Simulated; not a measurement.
# Yb4Se8Ge2, r2SCAN: a self-consistent calculation at fixed positions

Program: an electronic-structure code (development build), plane waves with its own PAW datasets. The cell is a known structure type with other elements put in, then strained and with its atoms displaced. It was generated, and needn't be a real material.

## Input

Lengths are in Å, energies in eV and positions fractional. Keys for the starting density, mixing and convergence are left out.

```yaml
crystal:
  lattice:
    - [6.288125, -0.125758, 0.125887]
    - [-0.127396, 6.831731, 0.099882]
    - [-2.214563, 0.160204, 7.370793]
  atoms:
    - { symbol: Yb, position: [0.727767, 0.233652, 0.057592] }
    - { symbol: Yb, position: [0.254018, 0.702904, 0.944762] }
    - { symbol: Yb, position: [0.759932, 0.21004, 0.552371] }
    - { symbol: Yb, position: [0.248204, 0.703635, 0.413827] }
    - { symbol: Se, position: [0.067326, 0.269567, 0.375146] }
    - { symbol: Se, position: [0.928426, 0.786251, 0.628247] }
    - { symbol: Se, position: [0.071352, 0.279543, 0.910643] }
    - { symbol: Se, position: [0.91448, 0.788899, 0.097959] }
    - { symbol: Se, position: [0.548713, 0.480031, 0.26354] }
    - { symbol: Se, position: [0.491751, 0.99089, 0.749672] }
    - { symbol: Ge, position: [0.258351, 0.239761, 0.197137] }
    - { symbol: Ge, position: [0.684703, 0.749897, 0.797289] }
    - { symbol: Se, position: [0.485212, 0.973733, 0.257561] }
    - { symbol: Se, position: [0.517774, 0.469592, 0.769222] }
kpoints:
  mp_grid: { grid: [3, 3, 3], shift: [0.5, 0.0, 0.5] }
magnetization:
  spin_polarized: false
scf:
  occupations: { method: fermi_dirac, width: 0.0123 }
  lower_state_search: standard
hamiltonian:
  pseudopotentials: { kind: paw }
  xc: r2scan
total_charge: 1
basis:
  ecutwfc: 500
```

## Result

- Free energy: -107681.7842 eV per cell, -7691.5560 eV per atom (its zero depends on the PAW datasets)
- Energy extrapolated to zero smearing: -107681.7712 eV per cell
- Valence electrons: 251
- k-points at the start of the run: 14
- Spin: not polarised

Electrons near each atom are the smooth valence density's integral over a sphere (radii in Å: Yb 1.40, Se 1.40, Ge 1.40). The spheres may overlap, only waves up to 11 Å⁻¹ are summed, and the values aren't ionic charges.

| Atom | Electrons |
|---|---|
| Yb 1 | 22.09 |
| Yb 2 | 22.01 |
| Yb 3 | 22.02 |
| Yb 4 | 21.97 |
| Se 5 | 15.49 |
| Se 6 | 15.21 |
| Se 7 | 15.28 |
| Se 8 | 15.17 |
| Se 9 | 15.20 |
| Se 10 | 15.46 |
| Ge 11 | 13.68 |
| Ge 12 | 13.86 |
| Se 13 | 15.23 |
| Se 14 | 15.36 |

Long-wave Fourier components of the smooth valence density, as its integral over the cell times exp(-iG·r), in electrons:

| h k l | d, Å | Re | Im |
|---|---|---|---|
| 0 0 1 | 7.411 | 13.4 | -4.94 |
| 0 1 0 | 6.825 | -1.61 | -2.83 |
| 1 0 0 | 6.057 | -12.7 | 4.16 |
| 1 0 -1 | 5.460 | 20.8 | 1.20 |
| 0 1 1 | 5.100 | -26.8 | 2.22 |
| 0 1 -1 | 4.945 | 17.2 | -1.21 |
| 1 -1 0 | 4.596 | -31.0 | 17.6 |
| 1 1 0 | 4.467 | 32.9 | 12.4 |
| 1 -1 -1 | 4.369 | 11.5 | -6.86 |
| 1 0 1 | 4.174 | -25.1 | -5.43 |
| 1 1 -1 | 4.166 | -3.32 | 2.66 |
| 0 0 2 | 3.705 | -6.11 | 9.64 |
| 1 0 -2 | 3.622 | -0.78 | 9.01 |
| 1 -1 1 | 3.564 | 3.72 | 0.74 |

This state isn't known to be the ground state.
